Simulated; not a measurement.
# Cu2P2Na4, r2SCAN: a self-consistent calculation at fixed positions

Program: an electronic-structure code (development build), plane waves with its own PAW datasets. The cell is strained, with displaced atoms. It was generated, and needn't be a real material.

## Input

Lengths are in Å, energies in eV and positions fractional. Keys for the starting density, mixing and convergence are left out.

```yaml
crystal:
  lattice:
    - [4.27983, 3.412301, 0.00571]
    - [4.288782, -3.423421, 0.00141]
    - [-0.004352, -0.003265, -5.267161]
  atoms:
    - { symbol: Cu, position: [0.488714, 0.486013, 0.955124] }
    - { symbol: Cu, position: [0.535857, 0.505576, 0.512839] }
    - { symbol: P, position: [0.265876, 0.750692, 0.801142] }
    - { symbol: P, position: [0.750986, 0.239365, 0.253522] }
    - { symbol: Na, position: [0.659342, 0.987226, 0.76225] }
    - { symbol: Na, position: [0.305091, 0.05334, 0.223842] }
    - { symbol: Na, position: [0.970278, 0.707049, 0.241826] }
    - { symbol: Na, position: [0.077709, 0.325905, 0.73595] }
kpoints:
  mp_grid: { grid: [4, 4, 4], shift: [0.5, 0.0, 0.5] }
magnetization:
  spin_polarized: false
scf:
  occupations: { method: fermi_dirac }
  lower_state_search: "off"
hamiltonian:
  pseudopotentials: { kind: paw }
  xc: r2scan
basis:
  ecutwfc: 500
```

## Result

- Free energy: -20737.5815 eV per cell, -2592.1977 eV per atom (its zero depends on the PAW datasets)
- Energy extrapolated to zero smearing: -20737.5814 eV per cell
- Valence electrons: 84
- k-points at the start of the run: 32
- Spin: not polarised

Electrons near each atom are the smooth valence density's integral over a sphere (radii in Å: Cu 1.40, P 1.39, Na 1.40). The spheres may overlap, only waves up to 11 Å⁻¹ are summed, and the values aren't ionic charges.

| Atom | Electrons |
|---|---|
| Cu 1 | 19.20 |
| Cu 2 | 18.78 |
| P 3 | 5.29 |
| P 4 | 4.65 |
| Na 5 | 8.33 |
| Na 6 | 8.33 |
| Na 7 | 8.30 |
| Na 8 | 8.32 |

Long-wave Fourier components of the smooth valence density, as the integral over the cell of the density times exp(-iG·r), in electrons:

| h k l | d, Å | Re | Im |
|---|---|---|---|
| 0 1 0 | 5.350 | -24.7 | -2.28 |
| 1 0 0 | 5.337 | -26.7 | -0.34 |
| 0 0 1 | 5.267 | 2.11 | 6.07 |
| 1 1 0 | 4.284 | 20.0 | 0.86 |
| 0 1 -1 | 3.754 | -2.90 | 6.45 |
| 0 1 1 | 3.753 | 7.86 | -7.20 |
| 1 0 -1 | 3.753 | 1.89 | 2.29 |
| 1 0 1 | 3.745 | -3.43 | -14.0 |
| 1 -1 0 | 3.418 | 21.8 | -3.56 |
| 1 1 -1 | 3.326 | 0.38 | 3.55 |
| 1 1 1 | 3.321 | -0.96 | 9.10 |
| 1 -1 -1 | 2.869 | 23.9 | -1.75 |
| 1 -1 1 | 2.865 | -26.0 | 3.85 |
| 0 2 0 | 2.675 | 26.9 | 0.26 |

This state isn't known to be the ground state.
